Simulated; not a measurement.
# Si2CrAg2, PBE: a self-consistent calculation at fixed positions

Program: an electronic-structure code (development build), plane waves with its own PAW datasets. The cell is a known structure type with other elements put in, then strained and with its atoms displaced. It was generated, and needn't be a real material.

## Input

Lengths are in Å, energies in eV and positions fractional. Keys for the starting density, mixing and convergence are left out.

```yaml
crystal:
  lattice:
    - [0.015855, 3.99462, 0.030533]
    - [3.998912, 0.015855, 0.007485]
    - [1.998007, 1.96699, -4.968227]
  atoms:
    - { symbol: Si, position: [0.347964, 0.350459, 0.268935] }
    - { symbol: Si, position: [0.630711, 0.601325, 0.781498] }
    - { symbol: Cr, position: [0.006049, 0.916517, 0.024382] }
    - { symbol: Ag, position: [0.704566, 0.209839, 0.584151] }
    - { symbol: Ag, position: [0.258046, 0.755135, 0.553735] }
kpoints:
  mp_grid: { grid: [5, 5, 4], shift: [0.0, 0.5, 0.0] }
magnetization:
  spin_polarized: false
scf:
  occupations: { method: fermi_dirac }
  lower_state_search: "off"
hamiltonian:
  pseudopotentials: { kind: paw }
  xc: pbe
basis:
  ecutwfc: 420
```

## Result

- Free energy: -19825.3905 eV per cell, -3965.0781 eV per atom (its zero depends on the PAW datasets)
- Energy extrapolated to zero smearing: -19825.2680 eV per cell
- Valence electrons: 60
- k-points at the start of the run: 51
- Spin: not polarised

Electrons near each atom are the smooth valence density's integral over a sphere (radii in Å: Si 1.40, Cr 1.40, Ag 1.40). The spheres may overlap, only waves up to 11 Å⁻¹ are summed, and the values aren't ionic charges.

| Atom | Electrons |
|---|---|
| Si 1 | 3.53 |
| Si 2 | 4.18 |
| Cr 3 | 12.86 |
| Ag 4 | 18.66 |
| Ag 5 | 18.65 |

Long-wave Fourier components of the smooth valence density, as its integral over the cell times exp(-iG·r), in electrons:

| h k l | d, Å | Re | Im |
|---|---|---|---|
| 0 0 1 | 4.987 | -17.2 | 11.7 |
| 1 0 0 | 3.728 | 3.59 | -1.13 |
| 0 1 0 | 3.716 | 10.7 | 5.43 |
| 0 1 1 | 3.707 | 5.99 | 4.33 |
| 1 0 1 | 3.688 | 9.57 | -2.41 |
| 1 1 1 | 2.837 | -12.8 | 7.93 |
| 1 -1 0 | 2.815 | -14.7 | -5.15 |
| 1 0 -1 | 2.575 | 14.1 | 4.18 |
| 0 1 -1 | 2.561 | 2.76 | 2.80 |
| 0 1 2 | 2.552 | 8.04 | 2.49 |
| 1 0 2 | 2.536 | 8.74 | -3.27 |
| 0 0 2 | 2.493 | 20.4 | -18.2 |
| 1 1 0 | 2.480 | 26.9 | 8.31 |
| 1 -1 -1 | 2.460 | 26.3 | 5.71 |

This state isn't known to be the ground state.
